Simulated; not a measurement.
# Nb2Al2Sr3, a composed functional: a self-consistent calculation at fixed positions

Program: an electronic-structure code (development build), plane waves with its own PAW datasets. The cell is a known structure type with other elements put in, then strained and with its atoms displaced. It was generated, and needn't be a real material.

## Input

Lengths are in Å, energies in eV and positions fractional. Keys for the starting density, mixing and convergence are left out.

```yaml
crystal:
  lattice:
    - [0.037631, 0.09927, 4.524041]
    - [4.28387, -0.026273, 0.033985]
    - [2.064882, 9.675064, -2.046297]
  atoms:
    - { symbol: Nb, position: [0.341758, 0.619561, 0.713702] }
    - { symbol: Nb, position: [0.672361, 0.4105, 0.265738] }
    - { symbol: Al, position: [0.431625, 0.133623, 0.867012] }
    - { symbol: Al, position: [0.506389, 0.955897, 0.132543] }
    - { symbol: Sr, position: [0.969916, 0.555645, 0.015027] }
    - { symbol: Sr, position: [0.217256, 0.8596, 0.378222] }
    - { symbol: Sr, position: [0.846531, 0.212672, 0.616851] }
kpoints:
  mp_grid: { grid: [4, 4, 2], shift: [0.0, 0.0, 0.5] }
magnetization:
  spin_polarized: false
scf:
  occupations: { method: fermi_dirac, width: 0.1042 }
  lower_state_search: "off"
hamiltonian:
  pseudopotentials: { kind: paw }
  xc: { exchange: r2scan, correlation: pbe }
basis:
  ecutwfc: 500
```

## Result

- Free energy: -20864.5518 eV per cell, -2980.6503 eV per atom (its zero depends on the PAW datasets)
- Energy extrapolated to zero smearing: -20864.3986 eV per cell
- Valence electrons: 62
- k-points at the start of the run: 16
- Spin: not polarised

Electrons near each atom are the smooth valence density's integral over a sphere (radii in Å: Nb 1.40, Al 1.40, Sr 1.40). The spheres may overlap, only waves up to 11 Å⁻¹ are summed, and the values aren't ionic charges.

| Atom | Electrons |
|---|---|
| Nb 1 | 11.34 |
| Nb 2 | 11.33 |
| Al 3 | 2.37 |
| Al 4 | 2.39 |
| Sr 5 | 8.09 |
| Sr 6 | 8.15 |
| Sr 7 | 8.15 |

Long-wave Fourier components of the smooth valence density, as its integral over the cell times exp(-iG·r), in electrons:

| h k l | d, Å | Re | Im |
|---|---|---|---|
| 0 0 1 | 9.731 | -4.66 | -1.32 |
| 0 0 2 | 4.865 | -11.2 | -3.73 |
| 1 0 0 | 4.445 | -0.91 | 0.01 |
| 1 0 -1 | 4.363 | -6.02 | 1.92 |
| 0 1 0 | 4.194 | -12.7 | 1.59 |
| 0 1 1 | 4.172 | -8.25 | 1.46 |
| 1 0 1 | 3.785 | 9.88 | 2.71 |
| 1 0 -2 | 3.637 | 7.31 | 2.22 |
| 0 1 -1 | 3.595 | -3.92 | 2.04 |
| 0 1 2 | 3.554 | 1.75 | 5.00 |
| 0 0 3 | 3.244 | 16.4 | 0.17 |
| 1 1 0 | 3.135 | 15.7 | -4.77 |
| 1 -1 -1 | 3.084 | 18.3 | -3.41 |
| 1 0 2 | 3.014 | 16.5 | -1.11 |

This state isn't known to be the ground state.
